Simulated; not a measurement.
# La3Mg3Tl3, PBE with spin-orbit coupling: a self-consistent calculation at fixed positions

Program: an electronic-structure code (development build), plane waves with its own PAW datasets. The cell matches entry 7222792 of the Crystallography Open Database, at 1.000 times its volume per atom.

## Input

Lengths are in Å, energies in eV and positions fractional. Keys for the starting density, mixing and convergence are left out.

```yaml
crystal:
  lattice:
    - [7.813693, 0.0, 0.0]
    - [-3.906847, 6.766861, 0.0]
    - [0.0, 0.0, 4.778824]
  atoms:
    - { symbol: La, position: [0.42374, 0.0, 0.0] }
    - { symbol: La, position: [0.57626, 0.57626, 0.0] }
    - { symbol: La, position: [0.0, 0.42374, 0.0] }
    - { symbol: Mg, position: [0.7552, 0.0, 0.5] }
    - { symbol: Mg, position: [0.2448, 0.2448, 0.5] }
    - { symbol: Mg, position: [0.0, 0.7552, 0.5] }
    - { symbol: Tl, position: [0.0, 0.0, 0.0] }
    - { symbol: Tl, position: [0.6667, 0.3333, 0.5] }
    - { symbol: Tl, position: [0.3333, 0.6667, 0.5] }
kpoints:
  mp_grid: { grid: [3, 3, 4], shift: [0.0, 0.0, 0.5] }
magnetization:
  noncollinear: true
  spin_orbit: true
scf:
  occupations: { method: gaussian, width: 0.267 }
hamiltonian:
  pseudopotentials: { kind: paw_fr }
  xc: pbe
basis:
  ecutwfc: 420
```

## Result

- Free energy: -58981.4873 eV per cell, -6553.4986 eV per atom (its zero depends on the PAW datasets)
- Energy extrapolated to zero smearing: -58981.4260 eV per cell
- Valence electrons: 102
- k-points at the start of the run: 8
- Spin: spinor wavefunctions, with every site's spin moment under 0.01 μB

Electrons near each atom are the smooth valence density's integral over a sphere (radii in Å: La 1.40, Mg 1.40, Tl 1.40). The spheres may overlap, only waves up to 11 Å⁻¹ are summed, and the values aren't ionic charges.

| Atom | Electrons |
|---|---|
| La 1 | 8.18 |
| La 2 | 8.18 |
| La 3 | 8.18 |
| Mg 4 | 8.88 |
| Mg 5 | 8.88 |
| Mg 6 | 8.88 |
| Tl 7 | 11.45 |
| Tl 8 | 11.50 |
| Tl 9 | 11.50 |

Long-wave Fourier components of the smooth valence density, as its integral over the cell times exp(-iG·r), in electrons:

| h k l | d, Å | Re | Im |
|---|---|---|---|
| 0 1 0 | 6.767 | 2.89 | 0.00 |
| 1 0 0 | 6.767 | 2.89 | 0.00 |
| 1 -1 0 | 6.767 | 2.88 | 0.00 |
| 0 0 1 | 4.779 | -14.2 | 0.00 |
| 1 1 0 | 3.907 | 12.3 | 5.23 |
| 1 -2 0 | 3.907 | 12.3 | 5.23 |
| 2 -1 0 | 3.907 | 12.3 | -5.23 |
| 0 1 1 | 3.904 | 4.77 | 0.00 |
| 0 1 -1 | 3.904 | 4.77 | 0.00 |
| 1 0 1 | 3.904 | 4.77 | 0.00 |
| 1 0 -1 | 3.904 | 4.77 | 0.00 |
| 1 -1 1 | 3.904 | 4.78 | 0.00 |
| 1 -1 -1 | 3.904 | 4.78 | 0.00 |
| 0 2 0 | 3.383 | 2.74 | 0.00 |

This state isn't known to be the ground state.
